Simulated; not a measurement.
# NiBr2, a composed functional: a self-consistent calculation at fixed positions

Program: an electronic-structure code (development build), plane waves with its own PAW datasets. The cell is strained, with displaced atoms. It was generated, and needn't be a real material.

## Input

Lengths are in Å, energies in eV and positions fractional. Keys for the starting density, mixing and convergence are left out.

```yaml
crystal:
  lattice:
    - [3.881742, 0.009836, 0.008812]
    - [-1.932352, 3.322005, -0.055027]
    - [-1.923563, 1.008078, 6.152742]
  atoms:
    - { symbol: Ni, position: [0.020202, 0.068022, 0.004905], spin: 2.0 }
    - { symbol: Br, position: [0.229051, 0.637353, 0.743645] }
    - { symbol: Br, position: [0.671801, 0.217696, 0.241896] }
kpoints:
  mp_grid: { grid: [3, 3, 2], shift: [0, 0, 0] }
magnetization:
  spin_polarized: true
scf:
  occupations: { method: methfessel_paxton, width: 0.0939 }
hamiltonian:
  pseudopotentials: { kind: paw }
  xc:
    exchange: pbe
    correlation: pbe
    exx: { coeff: 0.436, omega: 0.208 }
basis:
  ecutwfc: 420
```

## Result

The hybrid ran on the mesh above. Its free energy and density were then corrected to a 6×6×3 mesh, by adding the change that a PBE run showed between the two meshes.

- Free energy: -11412.8045 eV per cell, -3804.2682 eV per atom (its zero depends on the PAW datasets)
- Valence electrons: 32
- k-points at the start of the run: 10
- Spin: collinear
- Total spin moment of the cell: about 2.0 μB

Electrons near each atom are the smooth valence density's integral over a sphere (radii in Å: Ni 1.38, Br 1.40). The spheres may overlap, only waves up to 11 Å⁻¹ are summed, and the values aren't ionic charges. The spin moments are the program's own, from other spheres that don't overlap.

| Atom | Electrons | Spin moment, μB |
|---|---|---|
| Ni 1 | 16.94 | 1.77 |
| Br 2 | 6.15 | 0.07 |
| Br 3 | 6.15 | 0.08 |

Long-wave Fourier components of the smooth valence density, as the integral over the cell of the density times exp(-iG·r), in electrons:

| h k l | d, Å | Re | Im |
|---|---|---|---|
| 0 0 1 | 6.172 | 16.5 | -0.46 |
| 1 0 0 | 3.300 | 12.6 | -2.16 |
| 0 1 0 | 3.291 | 11.1 | -6.54 |
| 1 -1 -1 | 3.280 | 15.8 | 4.01 |
| 1 0 -1 | 3.170 | 7.61 | -3.03 |
| 1 -1 0 | 3.166 | 7.45 | 4.91 |
| 0 1 1 | 3.100 | 6.97 | -8.95 |
| 0 0 2 | 3.086 | 7.54 | -1.39 |
| 0 1 -1 | 2.741 | 15.9 | -3.16 |
| 1 0 1 | 2.705 | 16.7 | -0.47 |
| 1 -1 -2 | 2.686 | 15.9 | 3.59 |
| 1 -1 1 | 2.507 | 10.1 | 3.47 |
| 1 0 -2 | 2.503 | 12.7 | -0.70 |
| 0 1 2 | 2.437 | 11.2 | -5.34 |

This state isn't known to be the ground state. The atoms' spin moments are those before the correction to the finer mesh.
